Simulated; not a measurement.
# Cl4Mo4As2, r2SCAN: a self-consistent calculation at fixed positions

Program: an electronic-structure code (development build), plane waves with its own PAW datasets. The cell is a known structure type with other elements put in, then strained and with its atoms displaced. It was generated, and needn't be a real material.

## Input

Lengths are in Å, energies in eV and positions fractional. Keys for the starting density, mixing and convergence are left out.

```yaml
crystal:
  lattice:
    - [6.651602, 0.152398, 0.099429]
    - [0.074507, 3.244323, -0.038786]
    - [-2.407749, -0.168222, 9.069395]
  atoms:
    - { symbol: Cl, position: [0.275021, 0.244455, 0.974527] }
    - { symbol: Cl, position: [0.719123, 0.70952, 0.012606] }
    - { symbol: Mo, position: [0.663339, 0.267509, 0.470501] }
    - { symbol: Mo, position: [0.347305, 0.769819, 0.546114] }
    - { symbol: As, position: [0.99655, 0.25604, 0.33388] }
    - { symbol: As, position: [0.018624, 0.73988, 0.652597] }
    - { symbol: Cl, position: [0.542209, 0.196087, 0.713125] }
    - { symbol: Cl, position: [0.465685, 0.764539, 0.304575] }
    - { symbol: Mo, position: [0.874177, 0.245853, 0.878542] }
    - { symbol: Mo, position: [0.114609, 0.731506, 0.113566] }
kpoints:
  mp_grid: { grid: [3, 6, 2], shift: [0.5, 0.5, 0.5] }
magnetization:
  spin_polarized: false
scf:
  occupations: { method: cold, width: 0.1426 }
  lower_state_search: "off"
hamiltonian:
  pseudopotentials: { kind: paw }
  xc: r2scan
basis:
  ecutwfc: 500
```

## Result

- Free energy: -33933.1193 eV per cell, -3393.3119 eV per atom (its zero depends on the PAW datasets)
- Energy extrapolated to zero smearing: -33933.1213 eV per cell
- Valence electrons: 114
- k-points at the start of the run: 18
- Spin: not polarised

Electrons near each atom are the smooth valence density's integral over a sphere (radii in Å: Cl 1.28, Mo 1.40, As 1.40). The spheres may overlap, only waves up to 11 Å⁻¹ are summed, and the values aren't ionic charges.

| Atom | Electrons |
|---|---|
| Cl 1 | 6.32 |
| Cl 2 | 6.37 |
| Mo 3 | 12.53 |
| Mo 4 | 12.63 |
| As 5 | 13.87 |
| As 6 | 13.91 |
| Cl 7 | 6.52 |
| Cl 8 | 6.42 |
| Mo 9 | 12.62 |
| Mo 10 | 12.50 |

Long-wave Fourier components of the smooth valence density, as its integral over the cell times exp(-iG·r), in electrons:

| h k l | d, Å | Re | Im |
|---|---|---|---|
| 0 0 1 | 9.102 | -12.2 | 1.86 |
| 1 0 0 | 6.451 | 17.8 | 0.02 |
| 1 0 -1 | 5.989 | 18.0 | 2.10 |
| 1 0 1 | 4.750 | 5.23 | -1.25 |
| 0 0 2 | 4.551 | 11.8 | -0.98 |
| 1 0 -2 | 4.230 | 7.26 | 1.56 |
| 1 0 2 | 3.357 | -27.6 | -0.20 |
| 2 0 -1 | 3.301 | -3.63 | 2.33 |
| 0 1 0 | 3.241 | -0.93 | 0.00 |
| 2 0 0 | 3.225 | 14.8 | -2.06 |
| 0 1 -1 | 3.078 | 1.76 | -2.73 |
| 1 0 -3 | 3.043 | 9.54 | -4.32 |
| 0 0 3 | 3.034 | 10.6 | 3.65 |
| 0 1 1 | 3.029 | -4.29 | 1.07 |

This state isn't known to be the ground state.
